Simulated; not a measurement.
# TiNaS2, HSE06: a self-consistent calculation at fixed positions

Program: an electronic-structure code (development build), plane waves with its own PAW datasets. The cell is strained, with displaced atoms. It was generated, and needn't be a real material.

## Input

Lengths are in Å, energies in eV and positions fractional. Keys for the starting density, mixing and convergence are left out.

```yaml
crystal:
  lattice:
    - [1.668723, 3.014266, 0.004449]
    - [-1.739385, 3.055062, 0.010016]
    - [-1.726838, 1.048464, 6.925245]
  atoms:
    - { symbol: Ti, position: [0.021237, 0.963385, 0.001326], spin: 1.0 }
    - { symbol: Na, position: [0.499588, 0.017962, 0.485092] }
    - { symbol: S, position: [0.279656, 0.444512, 0.836208] }
    - { symbol: S, position: [0.747081, 0.515707, 0.192801] }
kpoints:
  mp_grid: { grid: [6, 6, 3], shift: [0, 0, 0] }
magnetization:
  spin_polarized: true
scf:
  occupations: { method: fermi_dirac }
hamiltonian:
  pseudopotentials: { kind: paw }
  xc: hse06
basis:
  ecutwfc: 420
```

## Result

- Free energy: -5795.8462 eV per cell, -1448.9616 eV per atom (its zero depends on the PAW datasets)
- Energy extrapolated to zero smearing: -5795.8453 eV per cell
- Valence electrons: 33
- k-points at the start of the run: 56
- Spin: collinear
- Total spin moment of the cell: about 1.0 μB

Electrons near each atom are the smooth valence density's integral over a sphere (radii in Å: Ti 1.40, Na 1.40, S 1.32). The spheres may overlap, only waves up to 11 Å⁻¹ are summed, and the values aren't ionic charges. The spin moments are the program's own, from other spheres that don't overlap.

| Atom | Electrons | Spin moment, μB |
|---|---|---|
| Ti 1 | 11.43 | 0.66 |
| Na 2 | 8.25 | 0.01 |
| S 3 | 5.68 | 0.00 |
| S 4 | 5.59 | -0.01 |

Long-wave Fourier components of the smooth valence density, as its integral over the cell times exp(-iG·r), in electrons:

| h k l | d, Å | Re | Im |
|---|---|---|---|
| 0 0 1 | 6.920 | 6.98 | -1.30 |
| 0 0 2 | 3.460 | 10.7 | 1.95 |
| 1 1 0 | 3.000 | 0.02 | 1.42 |
| 0 1 1 | 2.973 | -0.75 | 1.70 |
| 1 1 1 | 2.916 | 8.82 | 0.80 |
| 1 0 0 | 2.912 | -0.02 | -0.93 |
| 0 1 0 | 2.879 | 8.52 | 0.27 |
| 1 0 -1 | 2.830 | 8.82 | -1.52 |
| 1 1 -1 | 2.614 | 16.0 | -0.13 |
| 0 1 2 | 2.604 | 15.7 | 1.64 |
| 1 0 1 | 2.559 | 15.7 | -0.88 |
| 1 1 2 | 2.455 | -2.44 | 0.38 |
| 0 1 -1 | 2.427 | -2.14 | 2.23 |
| 1 0 -2 | 2.401 | -2.34 | 0.17 |

This state isn't known to be the ground state. A hybrid can settle in a wrong state on a partly filled d or f shell, so these values are doubtful.
